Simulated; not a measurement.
# ErTe, PBE: a self-consistent calculation at fixed positions

Program: an electronic-structure code (development build), plane waves with its own PAW datasets. The cell matches entry 9008630 of the Crystallography Open Database, at 1.032 times its volume per atom.

## Input

Lengths are in Å, energies in eV and positions fractional. Keys for the starting density, mixing and convergence are left out.

```yaml
crystal:
  lattice:
    - [0.0, 3.063188, 3.063188]
    - [3.063188, 0.0, 3.063188]
    - [3.063188, 3.063188, 0.0]
  atoms:
    - { symbol: Er, position: [0.0, 0.0, 0.0] }
    - { symbol: Te, position: [0.5, 0.5, 0.5] }
kpoints:
  mp_grid: { grid: [5, 5, 5], shift: [0.0, 0.0, 0.0] }
magnetization:
  spin_polarized: false
scf:
  occupations: { method: fermi_dirac }
  lower_state_search: "off"
hamiltonian:
  pseudopotentials: { kind: paw }
  xc: pbe
basis:
  ecutwfc: 420
```

## Result

- Free energy: -19069.2064 eV per cell, -9534.6032 eV per atom (its zero depends on the PAW datasets)
- Energy extrapolated to zero smearing: -19068.9296 eV per cell
- Valence electrons: 38
- k-points at the start of the run: 10
- Spin: not polarised

Electrons near each atom are the smooth valence density's integral over a sphere (radii in Å: Er 1.40, Te 1.40). The spheres may overlap, only waves up to 11 Å⁻¹ are summed, and the values aren't ionic charges.

| Atom | Electrons |
|---|---|
| Er 1 | 20.04 |
| Te 2 | 14.31 |

Long-wave Fourier components of the smooth valence density, as its integral over the cell times exp(-iG·r), in electrons:

| h k l | d, Å | Re | Im |
|---|---|---|---|
| 0 0 1 | 3.537 | 5.26 | 0.00 |
| 0 1 0 | 3.537 | 5.26 | 0.00 |
| 1 0 0 | 3.537 | 5.26 | 0.00 |
| 1 1 1 | 3.537 | 5.26 | 0.00 |
| 0 1 1 | 3.063 | 24.4 | 0.00 |
| 1 0 1 | 3.063 | 24.4 | 0.00 |
| 1 1 0 | 3.063 | 24.4 | 0.00 |
| 0 1 -1 | 2.166 | 17.9 | 0.00 |
| 1 0 -1 | 2.166 | 17.9 | 0.00 |
| 1 1 2 | 2.166 | 17.9 | 0.00 |
| 1 2 1 | 2.166 | 17.9 | 0.00 |
| 1 -1 0 | 2.166 | 17.9 | 0.00 |
| 2 1 1 | 2.166 | 17.9 | 0.00 |
| 0 1 2 | 1.847 | 4.08 | 0.00 |

This state isn't known to be the ground state.
